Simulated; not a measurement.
# As4Co2, a composed functional: a self-consistent calculation at fixed positions

Program: an electronic-structure code (development build), plane waves with its own PAW datasets. The cell is a known structure type with other elements put in, then strained and with its atoms displaced. It was generated, and needn't be a real material.

## Input

Lengths are in Å, energies in eV and positions fractional. Keys for the starting density, mixing and convergence are left out.

```yaml
crystal:
  lattice:
    - [3.58419, -0.065764, -0.125467]
    - [-0.065764, 3.550033, -0.023544]
    - [-0.256973, -0.048221, 7.493956]
  atoms:
    - { symbol: As, position: [0.903315, 0.566396, 0.323687] }
    - { symbol: As, position: [0.46354, 0.000544, 0.727811] }
    - { symbol: As, position: [0.05517, 0.961594, 0.977436] }
    - { symbol: As, position: [0.5463, 0.432734, 0.966463] }
    - { symbol: Co, position: [0.052367, 0.446836, 0.731658] }
    - { symbol: Co, position: [0.520345, 0.012725, 0.286697] }
kpoints:
  mp_grid: { grid: [5, 5, 3], shift: [0.5, 0.5, 0.5] }
magnetization:
  spin_polarized: false
scf:
  occupations: { method: fermi_dirac, width: 0.0264 }
  lower_state_search: "off"
hamiltonian:
  pseudopotentials: { kind: paw }
  xc: { exchange: { b88: 0.54, pbe: 0.46 }, correlation: pbe }
basis:
  ecutwfc: 420
```

## Result

- Free energy: -29703.0994 eV per cell, -4950.5166 eV per atom (its zero depends on the PAW datasets)
- Energy extrapolated to zero smearing: -29703.0932 eV per cell
- Valence electrons: 94
- k-points at the start of the run: 38
- Spin: not polarised

Electrons near each atom are the smooth valence density's integral over a sphere (radii in Å: As 1.40, Co 1.39). The spheres may overlap, only waves up to 11 Å⁻¹ are summed, and the values aren't ionic charges.

| Atom | Electrons |
|---|---|
| As 1 | 14.17 |
| As 2 | 14.54 |
| As 3 | 14.50 |
| As 4 | 14.60 |
| Co 5 | 17.03 |
| Co 6 | 16.70 |

Long-wave Fourier components of the smooth valence density, as its integral over the cell times exp(-iG·r), in electrons:

| h k l | d, Å | Re | Im |
|---|---|---|---|
| 0 0 1 | 7.480 | 13.6 | 6.48 |
| 0 0 2 | 3.740 | -22.4 | 16.8 |
| 1 0 0 | 3.576 | -2.51 | 0.58 |
| 0 1 0 | 3.548 | 2.31 | -3.00 |
| 1 0 -1 | 3.317 | -14.7 | -9.27 |
| 0 1 -1 | 3.224 | -5.72 | 3.66 |
| 0 1 1 | 3.187 | 9.62 | -9.43 |
| 1 0 1 | 3.142 | 12.5 | 3.58 |
| 1 0 -2 | 2.679 | 10.6 | 0.97 |
| 0 1 -2 | 2.593 | 0.00 | 3.46 |
| 1 -1 0 | 2.567 | -19.7 | -12.7 |
| 0 1 2 | 2.555 | -4.95 | -1.31 |
| 1 0 2 | 2.499 | -2.55 | 0.19 |
| 0 0 3 | 2.493 | 38.2 | 0.42 |

This state isn't known to be the ground state.
